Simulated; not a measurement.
# Cu2S4SnFe, LDA: a self-consistent calculation at fixed positions

Program: an electronic-structure code (development build), plane waves with its own PAW datasets. The cell is strained, with displaced atoms. It was generated, and needn't be a real material.

## Input

Lengths are in Å, energies in eV and positions fractional. Keys for the starting density, mixing and convergence are left out.

```yaml
crystal:
  lattice:
    - [5.332438, -0.03022, 0.005128]
    - [-0.03022, 5.38552, 0.028287]
    - [0.005128, 0.028287, 5.265916]
  atoms:
    - { symbol: Cu, position: [0.00136, 0.508304, 0.50389], spin: 1, spin_axis: [0.00097, 0.00537, 0.99999] }
    - { symbol: Cu, position: [0.489492, 0.999369, 0.510794], spin: -1, spin_axis: [0.00097, 0.00537, 0.99999] }
    - { symbol: S, position: [0.313037, 0.283163, 0.213173] }
    - { symbol: S, position: [0.224113, 0.725056, 0.732224] }
    - { symbol: S, position: [0.729823, 0.768727, 0.256925] }
    - { symbol: S, position: [0.729551, 0.284339, 0.75584] }
    - { symbol: Sn, position: [0.995681, 0.021994, 0.012106] }
    - { symbol: Fe, position: [0.464279, 0.557055, 0.018647], spin: 4, spin_axis: [0.00097, 0.00537, 0.99999] }
kpoints:
  mp_grid: { grid: [4, 4, 4], shift: [0.5, 0.0, 0.0] }
magnetization:
  noncollinear: true
  spin_orbit: false
scf:
  occupations: { method: fermi_dirac }
hamiltonian:
  pseudopotentials: { kind: paw }
  xc: lda
basis:
  ecutwfc: 420
```

## Result

- Free energy: -26890.4370 eV per cell, -3361.3046 eV per atom (its zero depends on the PAW datasets)
- Energy extrapolated to zero smearing: -26890.3616 eV per cell
- Valence electrons: 92
- k-points at the start of the run: 32
- Spin: spinor wavefunctions
- Total spin moment of the cell: about (0.0, 0.0, 3.3) μB

Electrons near each atom are the smooth valence density's integral over a sphere (radii in Å: Cu 1.40, S 1.32, Sn 1.40, Fe 1.40). The spheres may overlap, only waves up to 11 Å⁻¹ are summed, and the values aren't ionic charges. The spin moments are the program's own, under a smooth weight round each atom that overlaps its neighbours', so an atom can show some of a neighbour's spin and they needn't add up to the total.

| Atom | Electrons | Spin moment (x, y, z), μB |
|---|---|---|
| Cu 1 | 18.85 | 0.00, 0.00, 0.09 |
| Cu 2 | 18.70 | 0.00, 0.00, 0.09 |
| S 3 | 5.69 | 0.00, 0.00, 0.19 |
| S 4 | 5.64 | 0.00, 0.00, 0.10 |
| S 5 | 5.54 | 0.00, 0.00, 0.10 |
| S 6 | 5.38 | 0.00, 0.00, 0.08 |
| Sn 7 | 12.49 | 0.00, 0.00, 0.01 |
| Fe 8 | 16.22 | 0.00, 0.01, 2.40 |

Long-wave Fourier components of the smooth valence density, as the integral over the cell of the density times exp(-iG·r), in electrons:

| h k l | d, Å | Re | Im |
|---|---|---|---|
| 0 1 0 | 5.385 | -4.13 | 4.48 |
| 1 0 0 | 5.332 | -4.64 | -3.78 |
| 0 0 1 | 5.266 | -8.62 | -0.79 |
| 1 -1 0 | 3.811 | -11.6 | 5.90 |
| 0 1 1 | 3.785 | -2.04 | 1.09 |
| 1 1 0 | 3.768 | -9.19 | -0.06 |
| 1 0 1 | 3.751 | -3.19 | 0.19 |
| 0 1 -1 | 3.745 | -3.12 | 0.38 |
| 1 0 -1 | 3.743 | -3.31 | -3.72 |
| 1 -1 -1 | 3.096 | 45.9 | 22.8 |
| 1 -1 1 | 3.078 | 49.8 | -4.63 |
| 1 1 1 | 3.077 | 49.0 | 4.79 |
| 1 1 -1 | 3.051 | 47.4 | -8.75 |
| 0 2 0 | 2.692 | 34.8 | -8.76 |

This state isn't known to be the ground state.
